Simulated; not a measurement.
# LaNi2Si2, PBE: a self-consistent calculation at fixed positions

Program: an electronic-structure code (development build), plane waves with its own PAW datasets. The cell is a known structure type with other elements put in, then strained and with its atoms displaced. It was generated, and needn't be a real material.

## Input

Lengths are in Å, energies in eV and positions fractional. Keys for the starting density, mixing and convergence are left out.

```yaml
crystal:
  lattice:
    - [0.015983, 3.997671, -0.03996]
    - [4.308667, 0.015983, -0.050684]
    - [2.222086, 2.053943, -5.221542]
  atoms:
    - { symbol: La, position: [0.016184, 0.997425, 0.008492] }
    - { symbol: Ni, position: [0.742597, 0.243855, 0.476917] }
    - { symbol: Ni, position: [0.25744, 0.705925, 0.517081] }
    - { symbol: Si, position: [0.349121, 0.357655, 0.266162] }
    - { symbol: Si, position: [0.648702, 0.646771, 0.718074] }
kpoints:
  mp_grid: { grid: [5, 5, 4], shift: [0.0, 0.0, 0.5] }
magnetization:
  spin_polarized: false
scf:
  occupations: { method: fermi_dirac }
  lower_state_search: "off"
hamiltonian:
  pseudopotentials: { kind: paw }
  xc: pbe
basis:
  ecutwfc: 420
```

## Result

- Free energy: -19204.6056 eV per cell, -3840.9211 eV per atom (its zero depends on the PAW datasets)
- Energy extrapolated to zero smearing: -19204.5378 eV per cell
- Valence electrons: 55
- k-points at the start of the run: 50
- Spin: not polarised

Electrons near each atom are the smooth valence density's integral over a sphere (radii in Å: La 1.40, Ni 1.38, Si 1.40). The spheres may overlap, only waves up to 11 Å⁻¹ are summed, and the values aren't ionic charges.

| Atom | Electrons |
|---|---|
| La 1 | 8.19 |
| Ni 2 | 17.80 |
| Ni 3 | 17.79 |
| Si 4 | 3.50 |
| Si 5 | 3.49 |

Long-wave Fourier components of the smooth valence density, as its integral over the cell times exp(-iG·r), in electrons:

| h k l | d, Å | Re | Im |
|---|---|---|---|
| 0 0 1 | 5.174 | -25.5 | -1.06 |
| 0 1 1 | 4.010 | 3.02 | -0.36 |
| 0 1 0 | 3.945 | -0.10 | -0.45 |
| 1 0 1 | 3.753 | 8.11 | -0.92 |
| 1 0 0 | 3.705 | 2.01 | -0.58 |
| 1 1 1 | 2.941 | -20.8 | -5.19 |
| 1 -1 0 | 2.919 | -20.5 | 3.80 |
| 0 1 2 | 2.724 | 8.00 | 0.48 |
| 0 1 -1 | 2.663 | 10.6 | 0.99 |
| 1 0 2 | 2.636 | -3.41 | -0.80 |
| 1 1 2 | 2.590 | 27.1 | 4.25 |
| 1 0 -1 | 2.587 | 2.03 | -0.15 |
| 0 0 2 | 2.587 | 25.9 | 0.46 |
| 1 -1 -1 | 2.545 | 27.1 | -4.56 |

This state isn't known to be the ground state.
